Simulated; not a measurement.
# Ir5Th, r2SCAN +U with spin-orbit coupling: a self-consistent calculation at fixed positions

Program: an electronic-structure code (development build), plane waves with its own PAW datasets. The cell is a known structure type with other elements put in, then strained and with its atoms displaced. It was generated, and needn't be a real material.

## Input

Lengths are in Å, energies in eV and positions fractional. Keys for the starting density, mixing and convergence are left out.

```yaml
crystal:
  lattice:
    - [5.409389, -0.073273, -0.009118]
    - [-2.768151, 4.701681, 0.038021]
    - [-0.007299, 0.030928, 4.16875]
  atoms:
    - { symbol: Ir, position: [0.501251, 0.981138, 0.480098] }
    - { symbol: Ir, position: [0.448435, 0.451271, 0.534425] }
    - { symbol: Ir, position: [0.981979, 0.484845, 0.509397] }
    - { symbol: Ir, position: [0.373366, 0.667653, 0.972688] }
    - { symbol: Ir, position: [0.678062, 0.338735, 0.023894] }
    - { symbol: Th, position: [0.99501, 0.987793, 0.97921] }
kpoints:
  mp_grid: { grid: [4, 4, 4], shift: [0.5, 0.0, 0.5] }
magnetization:
  noncollinear: true
  spin_orbit: true
scf:
  occupations: { method: fermi_dirac, width: 0.1242 }
hamiltonian:
  pseudopotentials: { kind: paw_fr }
  xc: r2scan
  hubbard:
    projectors: all-electron-ortho-atomic
    sites: [{ species: Th, l: f, u_eff: 1.0 }]
basis:
  ecutwfc: 500
```

## Result

- Free energy: -72834.5209 eV per cell, -12139.0868 eV per atom (its zero depends on the PAW datasets)
- Energy extrapolated to zero smearing: -72834.3709 eV per cell
- Valence electrons: 97
- k-points at the start of the run: 32
- Spin: spinor wavefunctions, with every site's spin moment under 0.01 μB

Electrons near each atom are the smooth valence density's integral over a sphere (radii in Å: Ir 1.40, Th 1.40). The spheres may overlap, only waves up to 11 Å⁻¹ are summed, and the values aren't ionic charges.

| Atom | Electrons |
|---|---|
| Ir 1 | 16.27 |
| Ir 2 | 16.36 |
| Ir 3 | 16.26 |
| Ir 4 | 16.42 |
| Ir 5 | 16.34 |
| Th 6 | 8.51 |

Eigenvalues of the Hubbard occupation matrices (spin and orbital together):

- Th 6 5f: 0.03 0.03 0.04 0.04 0.04 0.04 0.04 0.04 0.05 0.05 0.05 0.05 0.07 0.07

Long-wave Fourier components of the smooth valence density, as its integral over the cell times exp(-iG·r), in electrons:

| h k l | d, Å | Re | Im |
|---|---|---|---|
| 1 -1 0 | 4.734 | -17.1 | 2.94 |
| 0 1 0 | 4.663 | -19.5 | -2.93 |
| 1 0 0 | 4.624 | -20.9 | 0.07 |
| 0 0 1 | 4.168 | -6.21 | 3.02 |
| 1 -1 -1 | 3.144 | 9.19 | -4.14 |
| 0 1 1 | 3.131 | 1.28 | -0.20 |
| 1 -1 1 | 3.113 | 3.31 | 3.47 |
| 1 0 1 | 3.103 | 5.24 | 3.82 |
| 1 0 -1 | 3.089 | -1.36 | 4.26 |
| 0 1 -1 | 3.086 | 5.19 | 6.79 |
| 1 -2 0 | 2.727 | 12.2 | 1.57 |
| 2 -1 0 | 2.704 | 11.0 | -10.7 |
| 1 1 0 | 2.664 | 9.54 | -0.54 |
| 2 -2 0 | 2.367 | 14.5 | 1.33 |

This state isn't known to be the ground state.
